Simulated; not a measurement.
# As2Be4, PBE: a self-consistent calculation at fixed positions

Program: an electronic-structure code (development build), plane waves with its own PAW datasets. The cell is a known structure type with other elements put in, then strained and with its atoms displaced. It was generated, and needn't be a real material.

## Input

Lengths are in Å, energies in eV and positions fractional. Keys for the starting density, mixing and convergence are left out.

```yaml
crystal:
  lattice:
    - [3.547251, 0.043367, -0.016813]
    - [0.043367, 3.606119, 0.02385]
    - [-0.026373, 0.037411, 5.535786]
  atoms:
    - { symbol: As, position: [0.023696, 0.524193, 0.710769] }
    - { symbol: As, position: [0.489521, 0.008753, 0.303057] }
    - { symbol: Be, position: [0.996247, 0.993987, 0.007401] }
    - { symbol: Be, position: [0.492968, 0.51224, 0.993565] }
    - { symbol: Be, position: [0.996532, 0.497776, 0.303781] }
    - { symbol: Be, position: [0.509982, 0.010005, 0.693175] }
kpoints:
  mp_grid: { grid: [5, 5, 3], shift: [0.0, 0.5, 0.5] }
magnetization:
  spin_polarized: false
scf:
  occupations: { method: fermi_dirac, width: 0.0189 }
  lower_state_search: "off"
hamiltonian:
  pseudopotentials: { kind: paw }
  xc: pbe
basis:
  ecutwfc: 420
```

## Result

- Free energy: -10081.4719 eV per cell, -1680.2453 eV per atom (its zero depends on the PAW datasets)
- Energy extrapolated to zero smearing: -10081.4705 eV per cell
- Valence electrons: 38
- k-points at the start of the run: 38
- Spin: not polarised

Electrons near each atom are the smooth valence density's integral over a sphere (radii in Å: As 1.40, Be 1.31). The spheres may overlap, only waves up to 11 Å⁻¹ are summed, and the values aren't ionic charges.

| Atom | Electrons |
|---|---|
| As 1 | 14.35 |
| As 2 | 14.35 |
| Be 3 | 2.02 |
| Be 4 | 2.04 |
| Be 5 | 2.00 |
| Be 6 | 2.07 |

Long-wave Fourier components of the smooth valence density, as its integral over the cell times exp(-iG·r), in electrons:

| h k l | d, Å | Re | Im |
|---|---|---|---|
| 0 0 1 | 5.535 | -5.65 | 0.31 |
| 0 1 0 | 3.605 | 0.12 | 1.12 |
| 1 0 0 | 3.546 | -0.10 | -2.31 |
| 0 1 1 | 3.040 | -2.88 | -18.4 |
| 0 1 -1 | 3.002 | 1.10 | 18.1 |
| 1 0 -1 | 2.999 | 0.07 | -17.4 |
| 1 0 1 | 2.973 | 1.67 | 18.5 |
| 0 0 2 | 2.768 | -15.7 | 1.37 |
| 1 1 0 | 2.559 | -17.6 | 2.63 |
| 1 -1 0 | 2.498 | -17.6 | -1.05 |
| 1 1 1 | 2.325 | 2.64 | -0.39 |
| 1 1 -1 | 2.321 | 7.61 | -0.70 |
| 1 -1 -1 | 2.291 | 6.00 | 0.61 |
| 1 -1 1 | 2.263 | 4.08 | 0.08 |

This state isn't known to be the ground state.
